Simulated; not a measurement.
# Br8Ba4, PBE: a self-consistent calculation at fixed positions

Program: an electronic-structure code (development build), plane waves with its own PAW datasets. The cell is a slab in vacuum. It was generated, and needn't be a real material.

## Input

Lengths are in Å, energies in eV and positions fractional. Keys for the starting density, mixing and convergence are left out.

```yaml
crystal:
  lattice:
    - [9.449493, 0.0, 0.0]
    - [-0.013355, 7.90397, 0.0]
    - [0.0, 0.0, 20.61126814]
  atoms:
    - { symbol: Br, position: [0.827881, 0.03377, 0.5702809] }
    - { symbol: Br, position: [0.330646, 0.441738, 0.43952084] }
    - { symbol: Br, position: [0.679775, 0.548941, 0.55273691] }
    - { symbol: Br, position: [0.105343, 0.951051, 0.43342223] }
    - { symbol: Ba, position: [0.113374, 0.274468, 0.55625323] }
    - { symbol: Ba, position: [0.592484, 0.253719, 0.43877626] }
    - { symbol: Ba, position: [0.368159, 0.712798, 0.55997419] }
    - { symbol: Ba, position: [0.907143, 0.733768, 0.45235506] }
    - { symbol: Br, position: [0.400274, 0.166473, 0.56067917] }
    - { symbol: Br, position: [0.934837, 0.350987, 0.4297191] }
    - { symbol: Br, position: [0.046386, 0.615124, 0.5498292] }
    - { symbol: Br, position: [0.570569, 0.847095, 0.45442511] }
kpoints:
  mp_grid: { grid: [2, 3, 1], shift: [0.5, 0.0, 0.0] }
magnetization:
  spin_polarized: false
scf:
  occupations: { method: fermi_dirac }
hamiltonian:
  pseudopotentials: { kind: paw }
  xc: pbe
basis:
  ecutwfc: 420
efield:
  axis: 3
  dipole_correction: true
```

## Result

- Free energy: -46084.1451 eV per cell, -3840.3454 eV per atom (its zero depends on the PAW datasets)
- Energy extrapolated to zero smearing: -46084.1451 eV per cell
- Valence electrons: 96
- k-points at the start of the run: 3
- Spin: not polarised

Electrons near each atom are the smooth valence density's integral over a sphere (radii in Å: Br 1.40, Ba 1.40). The spheres may overlap, only waves up to 11 Å⁻¹ are summed, and the values aren't ionic charges.

| Atom | Electrons |
|---|---|
| Br 1 | 6.05 |
| Br 2 | 6.13 |
| Br 3 | 6.09 |
| Br 4 | 6.21 |
| Ba 5 | 7.43 |
| Ba 6 | 7.34 |
| Ba 7 | 7.32 |
| Ba 8 | 7.59 |
| Br 9 | 6.15 |
| Br 10 | 6.13 |
| Br 11 | 6.32 |
| Br 12 | 6.12 |

Long-wave Fourier components of the smooth valence density, as its integral over the cell times exp(-iG·r), in electrons:

| h k l | d, Å | Re | Im |
|---|---|---|---|
| 0 0 1 | 20.611 | -87.7 | 0.02 |
| 0 0 2 | 10.306 | 65.4 | -0.08 |
| 1 0 0 | 9.450 | 4.18 | -0.59 |
| 1 0 1 | 8.590 | -1.05 | -0.33 |
| 1 0 -1 | 8.590 | -6.24 | 1.33 |
| 0 1 0 | 7.904 | -5.39 | -1.15 |
| 0 1 1 | 7.380 | 4.53 | 0.48 |
| 0 1 -1 | 7.380 | 5.89 | 0.47 |
| 1 0 2 | 6.965 | -2.55 | 0.99 |
| 1 0 -2 | 6.965 | 7.07 | -1.48 |
| 0 0 3 | 6.870 | -36.0 | 0.21 |
| 0 1 2 | 6.272 | -3.67 | 1.57 |
| 0 1 -2 | 6.272 | -5.65 | 0.93 |
| 1 -1 0 | 6.068 | 2.10 | 0.28 |

This state isn't known to be the ground state.
